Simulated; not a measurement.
# F6KAgCs2, r2SCAN: a self-consistent calculation at fixed positions

Program: an electronic-structure code (development build), plane waves with its own PAW datasets. The cell matches entry 1509285 of the Crystallography Open Database, at 1.049 times its volume per atom.

## Input

Lengths are in Å, energies in eV and positions fractional. Keys for the starting density, mixing and convergence are left out.

```yaml
crystal:
  lattice:
    - [0.0, 4.661296, 4.661296]
    - [4.661296, 0.0, 4.661296]
    - [4.661296, 4.661296, 0.0]
  atoms:
    - { symbol: F, position: [0.77, 0.23, 0.23] }
    - { symbol: F, position: [0.23, 0.77, 0.23] }
    - { symbol: F, position: [0.23, 0.77, 0.77] }
    - { symbol: F, position: [0.77, 0.23, 0.77] }
    - { symbol: F, position: [0.23, 0.23, 0.77] }
    - { symbol: F, position: [0.77, 0.77, 0.23] }
    - { symbol: K, position: [0.5, 0.5, 0.5] }
    - { symbol: Ag, position: [0.0, 0.0, 0.0] }
    - { symbol: Cs, position: [0.25, 0.25, 0.25] }
    - { symbol: Cs, position: [0.75, 0.75, 0.75] }
kpoints:
  mp_grid: { grid: [4, 4, 4], shift: [0.0, 0.0, 0.0] }
magnetization:
  spin_polarized: false
scf:
  occupations: { method: cold, width: 0.2473 }
  lower_state_search: "off"
hamiltonian:
  pseudopotentials: { kind: paw }
  xc: r2scan
basis:
  ecutwfc: 500
```

## Result

- Free energy: -25382.3976 eV per cell, -2538.2398 eV per atom (its zero depends on the PAW datasets)
- Energy extrapolated to zero smearing: -25382.3494 eV per cell
- Valence electrons: 88
- k-points at the start of the run: 8
- Spin: not polarised

Electrons near each atom are the smooth valence density's integral over a sphere (radii in Å: F 0.96, K 1.40, Ag 1.40, Cs 1.40). The spheres may overlap, only waves up to 11 Å⁻¹ are summed, and the values aren't ionic charges.

| Atom | Electrons |
|---|---|
| F 1 | 6.66 |
| F 2 | 6.66 |
| F 3 | 6.66 |
| F 4 | 6.66 |
| F 5 | 6.66 |
| F 6 | 6.66 |
| K 7 | 7.91 |
| Ag 8 | 17.90 |
| Cs 9 | 6.67 |
| Cs 10 | 6.67 |

Long-wave Fourier components of the smooth valence density, as its integral over the cell times exp(-iG·r), in electrons:

| h k l | d, Å | Re | Im |
|---|---|---|---|
| 0 0 1 | 5.382 | 14.0 | 0.00 |
| 0 1 0 | 5.382 | 14.0 | 0.00 |
| 1 0 0 | 5.382 | 14.0 | 0.00 |
| 1 1 1 | 5.382 | 14.0 | 0.00 |
| 0 1 1 | 4.661 | 24.7 | 0.00 |
| 1 0 1 | 4.661 | 24.7 | 0.00 |
| 1 1 0 | 4.661 | 24.7 | 0.00 |
| 0 1 -1 | 3.296 | 14.9 | 0.00 |
| 1 0 -1 | 3.296 | 14.9 | 0.00 |
| 1 1 2 | 3.296 | 14.9 | 0.00 |
| 1 -1 0 | 3.296 | 14.9 | 0.00 |
| 1 2 1 | 3.296 | 14.9 | 0.00 |
| 2 1 1 | 3.296 | 14.9 | 0.00 |
| 1 1 -1 | 2.811 | 5.83 | 0.00 |

This state isn't known to be the ground state.
